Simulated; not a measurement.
# LiF, r2SCAN: a self-consistent calculation at fixed positions

Program: an electronic-structure code (development build), plane waves with its own PAW datasets. The cell matches entry 1010990 of the Crystallography Open Database, at 1.029 times its volume per atom.

## Input

Lengths are in Å, energies in eV and positions fractional. Keys for the starting density, mixing and convergence are left out.

```yaml
crystal:
  lattice:
    - [0.0, 2.03322075, 2.03322075]
    - [2.03322075, 0.0, 2.03322075]
    - [2.03322075, 2.03322075, 0.0]
  atoms:
    - { symbol: Li, position: [0.0, 0.0, 0.0] }
    - { symbol: F, position: [0.5, 0.5, 0.5] }
kpoints:
  mp_grid: { grid: [8, 8, 8], shift: [0.0, 0.0, 0.0] }
magnetization:
  spin_polarized: false
scf:
  occupations: { method: fermi_dirac }
  lower_state_search: "off"
hamiltonian:
  pseudopotentials: { kind: paw }
  xc: r2scan
basis:
  ecutwfc: 500
```

## Result

- Free energy: -1018.3201 eV per cell, -509.1600 eV per atom (its zero depends on the PAW datasets)
- Energy extrapolated to zero smearing: -1018.3201 eV per cell
- Valence electrons: 10
- k-points at the start of the run: 29
- Spin: not polarised

Electrons near each atom are the smooth valence density's integral over a sphere (radii in Å: Li 1.40, F 0.96). The spheres may overlap, only waves up to 11 Å⁻¹ are summed, and the values aren't ionic charges.

| Atom | Electrons |
|---|---|
| Li 1 | 3.47 |
| F 2 | 6.78 |

Long-wave Fourier components of the smooth valence density, as its integral over the cell times exp(-iG·r), in electrons:

| h k l | d, Å | Re | Im |
|---|---|---|---|
| 0 0 1 | 2.348 | -3.07 | 0.00 |
| 0 1 0 | 2.348 | -3.07 | 0.00 |
| 1 0 0 | 2.348 | -3.07 | 0.00 |
| 1 1 1 | 2.348 | -3.07 | 0.00 |
| 0 1 1 | 2.033 | 5.62 | 0.00 |
| 1 0 1 | 2.033 | 5.62 | 0.00 |
| 1 1 0 | 2.033 | 5.62 | 0.00 |
| 0 1 -1 | 1.438 | 3.63 | 0.00 |
| 1 0 -1 | 1.438 | 3.63 | 0.00 |
| 1 1 2 | 1.438 | 3.63 | 0.00 |
| 1 2 1 | 1.438 | 3.63 | 0.00 |
| 1 -1 0 | 1.438 | 3.63 | 0.00 |
| 2 1 1 | 1.438 | 3.63 | 0.00 |
| 0 1 2 | 1.226 | -0.74 | 0.00 |

This state isn't known to be the ground state.
